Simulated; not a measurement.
# NbRu3, PBE: a self-consistent calculation at fixed positions

Program: an electronic-structure code (development build), plane waves with its own PAW datasets. The cell is a known structure type with other elements put in, at an estimated volume. It was generated, and needn't be a real material.

## Input

Lengths are in Å, energies in eV and positions fractional. Keys for the starting density, mixing and convergence are left out.

```yaml
crystal:
  lattice:
    - [3.845214, 0.0, 0.0]
    - [0.0, 3.845214, 0.0]
    - [0.0, 0.0, 3.845214]
  atoms:
    - { symbol: Nb, position: [0.0, 0.0, 0.0] }
    - { symbol: Ru, position: [0.0, 0.5, 0.5] }
    - { symbol: Ru, position: [0.5, 0.0, 0.5] }
    - { symbol: Ru, position: [0.5, 0.5, 0.0] }
kpoints:
  mp_grid: { grid: [5, 5, 5], shift: [0.5, 0.5, 0.5] }
magnetization:
  spin_polarized: false
scf:
  occupations: { method: fermi_dirac, width: 0.012 }
  lower_state_search: "off"
hamiltonian:
  pseudopotentials: { kind: paw }
  xc: pbe
basis:
  ecutwfc: 420
```

## Result

- Free energy: -22188.8844 eV per cell, -5547.2211 eV per atom (its zero depends on the PAW datasets)
- Energy extrapolated to zero smearing: -22188.8828 eV per cell
- Valence electrons: 61
- k-points at the start of the run: 10
- Spin: not polarised

Electrons near each atom are the smooth valence density's integral over a sphere (radii in Å: Nb 1.40, Ru 1.40). The spheres may overlap, only waves up to 11 Å⁻¹ are summed, and the values aren't ionic charges.

| Atom | Electrons |
|---|---|
| Nb 1 | 11.66 |
| Ru 2 | 15.45 |
| Ru 3 | 15.45 |
| Ru 4 | 15.45 |

Long-wave Fourier components of the smooth valence density, as its integral over the cell times exp(-iG·r), in electrons:

| h k l | d, Å | Re | Im |
|---|---|---|---|
| 0 0 1 | 3.845 | -3.06 | 0.00 |
| 0 1 0 | 3.845 | -3.06 | 0.00 |
| 1 0 0 | 3.845 | -3.06 | 0.00 |
| 0 1 1 | 2.719 | -2.76 | 0.00 |
| 0 1 -1 | 2.719 | -2.76 | 0.00 |
| 1 0 1 | 2.719 | -2.76 | 0.00 |
| 1 0 -1 | 2.719 | -2.76 | 0.00 |
| 1 1 0 | 2.719 | -2.76 | 0.00 |
| 1 -1 0 | 2.719 | -2.76 | 0.00 |
| 1 1 1 | 2.220 | 24.7 | 0.00 |
| 1 1 -1 | 2.220 | 24.7 | 0.00 |
| 1 -1 1 | 2.220 | 24.7 | 0.00 |
| 1 -1 -1 | 2.220 | 24.7 | 0.00 |
| 0 0 2 | 1.923 | 19.5 | 0.00 |

This state isn't known to be the ground state.
